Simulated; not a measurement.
# AgC2H6, a composed functional: a self-consistent calculation at fixed positions

Program: an electronic-structure code (development build), plane waves with its own PAW datasets. The system is an isolated atom, molecule or cluster in a periodic box.

## Input

Lengths are in Å, energies in eV and positions fractional. Keys for the starting density, mixing and convergence are left out.

```yaml
crystal:
  lattice:
    - [12.501671, 0.0, 0.0]
    - [0.0, 12.501671, 0.0]
    - [0.0, 0.0, 12.501671]
  atoms:
    - { symbol: Ag, position: [0.5, 0.5, 0.5] }
    - { symbol: C, position: [0.649348483, 0.5, 0.603607601] }
    - { symbol: H, position: [0.626075613, 0.5, 0.687632486] }
    - { symbol: H, position: [0.696445649, 0.428722527, 0.58619535] }
    - { symbol: H, position: [0.696445649, 0.571277473, 0.58619535] }
    - { symbol: C, position: [0.350651517, 0.5, 0.603607601] }
    - { symbol: H, position: [0.373924387, 0.5, 0.687632486] }
    - { symbol: H, position: [0.303554351, 0.571277473, 0.58619535] }
    - { symbol: H, position: [0.303554351, 0.428722527, 0.58619535] }
kpoints:
  mp_grid: { grid: [1, 1, 1], shift: [0.0, 0.0, 0.0] }
magnetization:
  spin_polarized: false
scf:
  occupations: { method: fermi_dirac }
  lower_state_search: "off"
hamiltonian:
  pseudopotentials: { kind: paw }
  xc:
    exchange: { pbe: { weight: 1.0, kappa: 0.777, mu: 0.1019 } }
    correlation: pbe
total_charge: 1
basis:
  ecutwfc: 420
```

## Result

- Free energy: -8067.9723 eV per cell, -896.4414 eV per atom (its zero depends on the PAW datasets)
- Energy extrapolated to zero smearing: -8067.9719 eV per cell
- Valence electrons: 32
- k-points at the start of the run: 1
- Spin: not polarised

Electrons near each atom are the smooth valence density's integral over a sphere (radii in Å: Ag 1.40, C 1.06, H 0.66). The spheres may overlap, only waves up to 11 Å⁻¹ are summed, and the values aren't ionic charges.

| Atom | Electrons |
|---|---|
| Ag 1 | 17.81 |
| C 2 | 4.21 |
| H 3 | 0.85 |
| H 4 | 0.84 |
| H 5 | 0.84 |
| C 6 | 4.21 |
| H 7 | 0.85 |
| H 8 | 0.84 |
| H 9 | 0.84 |

Long-wave Fourier components of the smooth valence density, as its integral over the cell times exp(-iG·r), in electrons:

| h k l | d, Å | Re | Im |
|---|---|---|---|
| 0 0 1 | 12.502 | -28.0 | 8.30 |
| 0 1 0 | 12.502 | -30.8 | 0.00 |
| 1 0 0 | 12.502 | -25.2 | 0.00 |
| 0 1 1 | 8.840 | 27.0 | -7.89 |
| 0 1 -1 | 8.840 | 27.0 | 7.89 |
| 1 0 1 | 8.840 | 22.7 | -4.57 |
| 1 0 -1 | 8.840 | 22.7 | 4.57 |
| 1 1 0 | 8.840 | 24.4 | 0.00 |
| 1 -1 0 | 8.840 | 24.4 | 0.00 |
| 1 1 1 | 7.218 | -22.1 | 4.38 |
| 1 1 -1 | 7.218 | -22.1 | -4.38 |
| 1 -1 1 | 7.218 | -22.1 | 4.38 |
| 1 -1 -1 | 7.218 | -22.1 | -4.38 |
| 0 0 2 | 6.251 | 19.1 | -11.2 |

This state isn't known to be the ground state.
